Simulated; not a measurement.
# CuPrO2, PBEsol: a self-consistent calculation at fixed positions

Program: an electronic-structure code (development build), plane waves with its own PAW datasets. The cell matches entry 9008170 of the Crystallography Open Database, at 1.029 times its volume per atom.

## Input

Lengths are in Å, energies in eV and positions fractional. Keys for the starting density, mixing and convergence are left out.

```yaml
crystal:
  lattice:
    - [1.89291, 3.27861, 0.0]
    - [-1.89291, 3.27861, 0.0]
    - [0.0, -2.18574, 5.751084]
  atoms:
    - { symbol: Cu, position: [0.0, 0.0, 0.0] }
    - { symbol: Pr, position: [0.5, 0.5, 0.5] }
    - { symbol: O, position: [0.108, 0.108, 0.324] }
    - { symbol: O, position: [0.892, 0.892, 0.676] }
kpoints:
  mp_grid: { grid: [6, 6, 3], shift: [0.0, 0.0, 0.0] }
magnetization:
  spin_polarized: false
scf:
  occupations: { method: fermi_dirac }
  lower_state_search: "off"
hamiltonian:
  pseudopotentials: { kind: paw }
  xc: pbesol
basis:
  ecutwfc: 420
```

## Result

- Free energy: -14555.2227 eV per cell, -3638.8057 eV per atom (its zero depends on the PAW datasets)
- Energy extrapolated to zero smearing: -14554.9921 eV per cell
- Valence electrons: 44
- k-points at the start of the run: 34
- Spin: not polarised

Electrons near each atom are the smooth valence density's integral over a sphere (radii in Å: Cu 1.40, Pr 1.40, O 0.95). The spheres may overlap, only waves up to 11 Å⁻¹ are summed, and the values aren't ionic charges.

| Atom | Electrons |
|---|---|
| Cu 1 | 18.87 |
| Pr 2 | 10.46 |
| O 3 | 5.65 |
| O 4 | 5.65 |

Long-wave Fourier components of the smooth valence density, as its integral over the cell times exp(-iG·r), in electrons:

| h k l | d, Å | Re | Im |
|---|---|---|---|
| 0 0 1 | 5.751 | 2.47 | 0.00 |
| 0 1 0 | 3.221 | 16.1 | 0.00 |
| 1 0 0 | 3.221 | 16.1 | 0.00 |
| 1 1 -1 | 3.221 | 16.1 | 0.00 |
| 0 1 -1 | 3.065 | 22.4 | 0.00 |
| 1 0 -1 | 3.065 | 22.4 | 0.00 |
| 1 1 0 | 3.065 | 22.4 | 0.00 |
| 0 0 2 | 2.876 | 14.5 | 0.00 |
| 0 1 1 | 2.610 | 10.7 | 0.00 |
| 1 0 1 | 2.610 | 10.7 | 0.00 |
| 1 1 -2 | 2.610 | 10.7 | 0.00 |
| 0 1 -2 | 2.377 | 1.82 | 0.00 |
| 1 0 -2 | 2.377 | 1.82 | 0.00 |
| 1 1 1 | 2.377 | 1.82 | 0.00 |

This state isn't known to be the ground state.
